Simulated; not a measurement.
# N5K4B2, r2SCAN: a self-consistent calculation at fixed positions

Program: an electronic-structure code (development build), plane waves with its own PAW datasets. The cell is a known structure type with other elements put in, at an estimated volume. It was generated, and needn't be a real material.

## Input

Lengths are in Å, energies in eV and positions fractional. Keys for the starting density, mixing and convergence are left out.

```yaml
crystal:
  lattice:
    - [0.0, 3.760765, 0.0]
    - [6.515979, -1.880383, 0.0]
    - [-0.430269, 1.880383, -7.330271]
  atoms:
    - { symbol: "N", position: [0.2954, 0.195, 0.6042] }
    - { symbol: "N", position: [0.7046, 0.805, 0.3958] }
    - { symbol: K, position: [0.68961, 0.26407, 0.88485] }
    - { symbol: K, position: [0.31039, 0.73593, 0.11515] }
    - { symbol: "N", position: [0.0, 0.0, 0.0] }
    - { symbol: K, position: [0.07679, 0.8076, 0.65402] }
    - { symbol: K, position: [0.92321, 0.1924, 0.34598] }
    - { symbol: B, position: [0.4137, 0.4363, 0.6089] }
    - { symbol: B, position: [0.5863, 0.5637, 0.3911] }
    - { symbol: "N", position: [0.6169, 0.4391, 0.2053] }
    - { symbol: "N", position: [0.3831, 0.5609, 0.7947] }
kpoints:
  mp_grid: { grid: [5, 3, 3], shift: [0.0, 0.5, 0.5] }
magnetization:
  spin_polarized: false
scf:
  occupations: { method: fermi_dirac }
  lower_state_search: "off"
hamiltonian:
  pseudopotentials: { kind: paw }
  xc: r2scan
basis:
  ecutwfc: 500
```

## Result

- Free energy: -8398.7498 eV per cell, -763.5227 eV per atom (its zero depends on the PAW datasets)
- Energy extrapolated to zero smearing: -8398.5263 eV per cell
- Valence electrons: 67
- k-points at the start of the run: 23
- Spin: not polarised

Electrons near each atom are the smooth valence density's integral over a sphere (radii in Å: N 1.02, K 1.40, B 1.15). The spheres may overlap, only waves up to 11 Å⁻¹ are summed, and the values aren't ionic charges.

| Atom | Electrons |
|---|---|
| N 1 | 4.63 |
| N 2 | 4.63 |
| K 3 | 7.95 |
| K 4 | 7.95 |
| N 5 | 4.32 |
| K 6 | 7.96 |
| K 7 | 7.96 |
| B 8 | 3.39 |
| B 9 | 3.39 |
| N 10 | 4.66 |
| N 11 | 4.66 |

Long-wave Fourier components of the smooth valence density, as its integral over the cell times exp(-iG·r), in electrons:

| h k l | d, Å | Re | Im |
|---|---|---|---|
| 0 0 1 | 7.330 | -1.19 | 0.00 |
| 0 1 0 | 6.505 | -1.25 | 0.00 |
| 0 1 -1 | 5.013 | -2.40 | 0.00 |
| 0 1 1 | 4.730 | 0.35 | 0.00 |
| 0 0 2 | 3.665 | -2.78 | 0.00 |
| 1 -1 1 | 3.521 | -0.73 | 0.00 |
| 1 0 0 | 3.521 | -0.73 | 0.00 |
| 1 0 1 | 3.495 | 4.62 | 0.00 |
| 1 -1 0 | 3.495 | 4.62 | 0.00 |
| 0 1 -2 | 3.276 | -3.10 | 0.00 |
| 0 2 0 | 3.252 | -13.7 | 0.00 |
| 0 1 2 | 3.116 | 18.4 | 0.00 |
| 0 2 -1 | 3.040 | 4.89 | 0.00 |
| 1 -1 2 | 2.928 | -9.33 | 0.00 |

This state isn't known to be the ground state.
